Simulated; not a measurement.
# Ag6Se4Rb2, r2SCAN: a self-consistent calculation at fixed positions

Program: an electronic-structure code (development build), plane waves with its own PAW datasets. The cell is disordered. It was generated, and needn't be a real material.

## Input

Lengths are in Å, energies in eV and positions fractional. Keys for the starting density, mixing and convergence are left out.

```yaml
crystal:
  lattice:
    - [7.884894, -1.367625, -0.257742]
    - [-1.141308, 7.526796, -0.687802]
    - [0.28402, -0.005982, 5.722034]
  atoms:
    - { symbol: Ag, position: [0.741643, 0.920071, 0.362844] }
    - { symbol: Ag, position: [0.618981, 0.988284, 0.905238] }
    - { symbol: Se, position: [0.599351, 0.655871, 0.677717] }
    - { symbol: Se, position: [0.988057, 0.605038, 0.915679] }
    - { symbol: Ag, position: [0.861723, 0.566367, 0.438217] }
    - { symbol: Ag, position: [0.29255, 0.068054, 0.876677] }
    - { symbol: Ag, position: [0.55544, 0.190356, 0.509208] }
    - { symbol: Ag, position: [0.101707, 0.893548, 0.266859] }
    - { symbol: Se, position: [0.885055, 0.286418, 0.090777] }
    - { symbol: Se, position: [0.286714, 0.726799, 0.674353] }
    - { symbol: Rb, position: [0.086691, 0.288059, 0.575736] }
    - { symbol: Rb, position: [0.46842, 0.492126, 0.158838] }
kpoints:
  mp_grid: { grid: [3, 3, 3], shift: [0.5, 0.5, 0.5] }
magnetization:
  spin_polarized: false
scf:
  occupations: { method: fermi_dirac, width: 0.1391 }
  lower_state_search: "off"
hamiltonian:
  pseudopotentials: { kind: paw }
  xc: r2scan
basis:
  ecutwfc: 500
```

## Result

- Free energy: -74091.5268 eV per cell, -6174.2939 eV per atom (its zero depends on the PAW datasets)
- Energy extrapolated to zero smearing: -74091.3813 eV per cell
- Valence electrons: 196
- k-points at the start of the run: 14
- Spin: not polarised

Electrons near each atom are the smooth valence density's integral over a sphere (radii in Å: Ag 1.40, Se 1.40, Rb 1.40). The spheres may overlap, only waves up to 11 Å⁻¹ are summed, and the values aren't ionic charges.

| Atom | Electrons |
|---|---|
| Ag 1 | 17.92 |
| Ag 2 | 17.95 |
| Se 3 | 14.96 |
| Se 4 | 14.88 |
| Ag 5 | 17.94 |
| Ag 6 | 17.96 |
| Ag 7 | 17.88 |
| Ag 8 | 17.90 |
| Se 9 | 14.90 |
| Se 10 | 14.87 |
| Rb 11 | 7.51 |
| Rb 12 | 7.50 |

Long-wave Fourier components of the smooth valence density, as its integral over the cell times exp(-iG·r), in electrons:

| h k l | d, Å | Re | Im |
|---|---|---|---|
| 1 0 0 | 7.605 | 0.02 | 21.3 |
| 0 1 0 | 7.226 | 18.2 | 18.0 |
| 1 -1 0 | 6.315 | -26.3 | -17.8 |
| 0 0 1 | 5.701 | -9.97 | 8.62 |
| 0 1 -1 | 4.705 | 18.9 | -4.82 |
| 1 0 -1 | 4.594 | -10.4 | 15.1 |
| 1 1 0 | 4.574 | -19.8 | -1.31 |
| 1 0 1 | 4.530 | 30.8 | -44.4 |
| 1 -1 1 | 4.395 | -19.7 | -8.94 |
| 0 1 1 | 4.277 | 3.14 | -16.4 |
| 1 -1 -1 | 4.085 | -6.46 | 21.0 |
| 2 -1 0 | 3.905 | -39.6 | -21.2 |
| 2 0 0 | 3.803 | 1.06 | -12.3 |
| 1 -2 0 | 3.749 | -0.04 | -5.14 |

This state isn't known to be the ground state.
